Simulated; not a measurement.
# Lu4Cl4O8H8, r2SCAN: a self-consistent calculation at fixed positions

Program: an electronic-structure code (development build), plane waves with its own PAW datasets. The cell is a slab in vacuum. It was generated, and needn't be a real material.

## Input

Lengths are in Å, energies in eV and positions fractional. Keys for the starting density, mixing and convergence are left out.

```yaml
crystal:
  lattice:
    - [6.677758, 0.0, 0.0]
    - [-1.580353, 6.071242, 0.0]
    - [0.0, 0.0, 22.48127622]
  atoms:
    - { symbol: Lu, position: [0.108903, 0.270439, 0.45978541] }
    - { symbol: Lu, position: [0.106654, 0.28198, 0.61982495] }
    - { symbol: Lu, position: [0.895284, 0.720053, 0.38045089] }
    - { symbol: Lu, position: [0.902996, 0.731745, 0.53858561] }
    - { symbol: Cl, position: [0.421338, 0.224183, 0.37812191] }
    - { symbol: Cl, position: [0.4278, 0.228982, 0.54105164] }
    - { symbol: Cl, position: [0.565859, 0.756308, 0.4593838] }
    - { symbol: Cl, position: [0.569065, 0.765419, 0.6204781] }
    - { symbol: O, position: [0.899, 0.100917, 0.38014383] }
    - { symbol: O, position: [0.900216, 0.104067, 0.53964124] }
    - { symbol: O, position: [0.092147, 0.898768, 0.4574278] }
    - { symbol: O, position: [0.082942, 0.894019, 0.61926981] }
    - { symbol: H, position: [0.765377, 0.127116, 0.37910728] }
    - { symbol: H, position: [0.767193, 0.13617, 0.53899763] }
    - { symbol: H, position: [0.237315, 0.871023, 0.45928492] }
    - { symbol: H, position: [0.222715, 0.877291, 0.62190759] }
    - { symbol: O, position: [0.156157, 0.54388, 0.37936663] }
    - { symbol: O, position: [0.159424, 0.542619, 0.54066738] }
    - { symbol: O, position: [0.845437, 0.458326, 0.45653351] }
    - { symbol: O, position: [0.838695, 0.456924, 0.6195682] }
    - { symbol: H, position: [0.287772, 0.632852, 0.37809241] }
    - { symbol: H, position: [0.295345, 0.636009, 0.54346215] }
    - { symbol: H, position: [0.699675, 0.357541, 0.45916174] }
    - { symbol: H, position: [0.696356, 0.358332, 0.62089793] }
kpoints:
  mp_grid: { grid: [3, 3, 1], shift: [0.0, 0.5, 0.0] }
magnetization:
  spin_polarized: false
scf:
  occupations: { method: fermi_dirac }
  lower_state_search: "off"
hamiltonian:
  pseudopotentials: { kind: paw }
  xc: r2scan
efield:
  axis: 3
  dipole_correction: true
basis:
  ecutwfc: 500
```

## Result

- Free energy: -68011.0015 eV per cell, -2833.7917 eV per atom (its zero depends on the PAW datasets)
- Energy extrapolated to zero smearing: -68011.0015 eV per cell
- Valence electrons: 184
- k-points at the start of the run: 5
- Spin: not polarised

Electrons near each atom are the smooth valence density's integral over a sphere (radii in Å: Lu 1.40, Cl 1.28, O 0.95, H 0.66). The spheres may overlap, only waves up to 11 Å⁻¹ are summed, and the values aren't ionic charges.

| Atom | Electrons |
|---|---|
| Lu 1 | 22.73 |
| Lu 2 | 22.62 |
| Lu 3 | 22.67 |
| Lu 4 | 22.75 |
| Cl 5 | 6.20 |
| Cl 6 | 6.24 |
| Cl 7 | 6.24 |
| Cl 8 | 6.19 |
| O 9 | 5.86 |
| O 10 | 5.91 |
| O 11 | 5.87 |
| O 12 | 5.86 |
| H 13 | 1.11 |
| H 14 | 1.06 |
| H 15 | 0.89 |
| H 16 | 1.05 |
| O 17 | 5.90 |
| O 18 | 5.91 |
| O 19 | 5.85 |
| O 20 | 5.80 |
| H 21 | 1.20 |
| H 22 | 1.09 |
| H 23 | 0.92 |
| H 24 | 0.98 |

Long-wave Fourier components of the smooth valence density, as its integral over the cell times exp(-iG·r), in electrons:

| h k l | d, Å | Re | Im |
|---|---|---|---|
| 0 0 1 | 22.481 | -155 | -0.50 |
| 0 0 2 | 11.241 | 83.5 | 0.78 |
| 0 0 3 | 7.494 | -7.45 | -0.78 |
| 1 0 0 | 6.462 | 79.8 | -1.30 |
| 1 0 1 | 6.211 | -60.0 | 0.97 |
| 1 0 -1 | 6.211 | -75.3 | 1.41 |
| 0 1 0 | 6.071 | -14.9 | 0.24 |
| 0 1 1 | 5.861 | 23.5 | -0.57 |
| 0 1 -1 | 5.861 | 1.07 | 0.02 |
| 0 0 4 | 5.620 | -37.7 | 0.56 |
| 1 0 2 | 5.603 | 28.1 | -0.56 |
| 1 0 -2 | 5.603 | 46.7 | -1.29 |
| 0 1 2 | 5.342 | -19.3 | 0.66 |
| 0 1 -2 | 5.342 | 7.61 | 0.02 |

This state isn't known to be the ground state.
